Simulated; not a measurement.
# Rb2Br6W, a composed functional: a self-consistent calculation at fixed positions

Program: an electronic-structure code (development build), plane waves with its own PAW datasets. The cell is strained, with displaced atoms. It was generated, and needn't be a real material.

## Input

Lengths are in Å, energies in eV and positions fractional. Keys for the starting density, mixing and convergence are left out.

```yaml
crystal:
  lattice:
    - [-0.000501, 5.313818, 5.31332]
    - [5.313414, -0.000279, 5.313098]
    - [5.313403, 5.313586, -0.000268]
  atoms:
    - { symbol: Rb, position: [0.245387, 0.240622, 0.262643] }
    - { symbol: Rb, position: [0.737069, 0.774011, 0.738724] }
    - { symbol: Br, position: [0.748154, 0.2341, 0.243405] }
    - { symbol: Br, position: [0.239258, 0.774976, 0.226374] }
    - { symbol: Br, position: [0.2406, 0.771884, 0.762775] }
    - { symbol: Br, position: [0.761358, 0.239538, 0.76189] }
    - { symbol: Br, position: [0.245415, 0.237977, 0.759094] }
    - { symbol: Br, position: [0.753886, 0.768726, 0.247917] }
    - { symbol: W, position: [0.994167, 0.997063, 0.003355] }
kpoints:
  mp_grid: { grid: [3, 3, 3], shift: [0.0, 0.0, 0.0] }
magnetization:
  spin_polarized: false
scf:
  occupations: { method: methfessel_paxton, width: 0.0412 }
  lower_state_search: "off"
hamiltonian:
  pseudopotentials: { kind: paw }
  xc: { exchange: pbe, correlation: pbe }
basis:
  ecutwfc: 420
```

## Result

- Free energy: -33627.7592 eV per cell, -3736.4177 eV per atom (its zero depends on the PAW datasets)
- Energy extrapolated to zero smearing: -33627.7590 eV per cell
- Valence electrons: 74
- k-points at the start of the run: 14
- Spin: not polarised

Electrons near each atom are the smooth valence density's integral over a sphere (radii in Å: Rb 1.40, Br 1.40, W 1.40). The spheres may overlap, only waves up to 11 Å⁻¹ are summed, and the values aren't ionic charges.

| Atom | Electrons |
|---|---|
| Rb 1 | 7.43 |
| Rb 2 | 7.43 |
| Br 3 | 6.12 |
| Br 4 | 6.14 |
| Br 5 | 6.14 |
| Br 6 | 6.12 |
| Br 7 | 6.10 |
| Br 8 | 6.13 |
| W 9 | 12.33 |

Long-wave Fourier components of the smooth valence density, as its integral over the cell times exp(-iG·r), in electrons:

| h k l | d, Å | Re | Im |
|---|---|---|---|
| 1 0 0 | 6.136 | 12.6 | 0.40 |
| 0 1 0 | 6.136 | 16.9 | -0.02 |
| 0 0 1 | 6.136 | 12.9 | -0.19 |
| 1 1 1 | 6.135 | 15.2 | 0.29 |
| 1 0 1 | 5.314 | 8.57 | -0.91 |
| 0 1 1 | 5.314 | 8.47 | 0.50 |
| 1 1 0 | 5.313 | 8.30 | 0.36 |
| 1 -1 0 | 3.758 | 11.5 | 0.63 |
| 1 0 -1 | 3.757 | 11.4 | 0.21 |
| 0 1 -1 | 3.757 | 11.5 | 0.57 |
| 2 1 1 | 3.757 | 11.4 | 1.94 |
| 1 1 2 | 3.757 | 11.7 | -0.41 |
| 1 2 1 | 3.757 | 11.8 | 0.26 |
| 2 0 1 | 3.204 | 7.34 | 0.47 |

This state isn't known to be the ground state.
